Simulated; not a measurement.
# Al4Au4, PBE: a self-consistent calculation at fixed positions

Program: an electronic-structure code (development build), plane waves with its own PAW datasets. The cell matches entry 1523318 of the Crystallography Open Database, at 0.971 times its volume per atom.

## Input

Lengths are in Å, energies in eV and positions fractional. Keys for the starting density, mixing and convergence are left out.

```yaml
crystal:
  lattice:
    - [6.336823, 0.0, 0.0]
    - [0.0, 3.295845, 0.0]
    - [-0.34307, 0.0, 6.253748]
  atoms:
    - { symbol: Al, position: [0.318, 0.25, 0.9211] }
    - { symbol: Al, position: [0.682, 0.75, 0.0789] }
    - { symbol: Au, position: [0.4737, 0.25, 0.3092] }
    - { symbol: Au, position: [0.5263, 0.75, 0.6908] }
    - { symbol: Au, position: [0.0076, 0.25, 0.1871] }
    - { symbol: Au, position: [0.9924, 0.75, 0.8129] }
    - { symbol: Al, position: [0.8215, 0.25, 0.5492] }
    - { symbol: Al, position: [0.1785, 0.75, 0.4508] }
kpoints:
  mp_grid: { grid: [3, 6, 3], shift: [0.0, 0.5, 0.0] }
magnetization:
  spin_polarized: false
scf:
  occupations: { method: fermi_dirac }
  lower_state_search: "off"
hamiltonian:
  pseudopotentials: { kind: paw }
  xc: pbe
basis:
  ecutwfc: 420
```

## Result

- Free energy: -54750.3625 eV per cell, -6843.7953 eV per atom (its zero depends on the PAW datasets)
- Energy extrapolated to zero smearing: -54750.3325 eV per cell
- Valence electrons: 88
- k-points at the start of the run: 15
- Spin: not polarised

Electrons near each atom are the smooth valence density's integral over a sphere (radii in Å: Al 1.40, Au 1.40). The spheres may overlap, only waves up to 11 Å⁻¹ are summed, and the values aren't ionic charges.

| Atom | Electrons |
|---|---|
| Al 1 | 2.28 |
| Al 2 | 2.28 |
| Au 3 | 18.09 |
| Au 4 | 18.09 |
| Au 5 | 18.11 |
| Au 6 | 18.11 |
| Al 7 | 2.38 |
| Al 8 | 2.38 |

Long-wave Fourier components of the smooth valence density, as its integral over the cell times exp(-iG·r), in electrons:

| h k l | d, Å | Re | Im |
|---|---|---|---|
| 1 0 0 | 6.327 | 0.49 | 0.00 |
| 0 0 1 | 6.254 | 0.43 | 0.00 |
| 1 0 -1 | 4.575 | 25.8 | 0.00 |
| 1 0 1 | 4.331 | 14.5 | 0.00 |
| 2 0 0 | 3.164 | 46.0 | 0.00 |
| 0 0 2 | 3.127 | -33.4 | 0.00 |
| 1 1 0 | 2.923 | -4.79 | 0.00 |
| 1 -1 0 | 2.923 | 4.79 | 0.00 |
| 0 1 1 | 2.916 | -41.6 | 0.00 |
| 0 1 -1 | 2.916 | 41.6 | 0.00 |
| 2 0 -1 | 2.887 | -3.47 | 0.00 |
| 1 0 -2 | 2.866 | -2.07 | 0.00 |
| 2 0 1 | 2.763 | 5.08 | 0.00 |
| 1 0 2 | 2.744 | 2.92 | 0.00 |

This state isn't known to be the ground state.
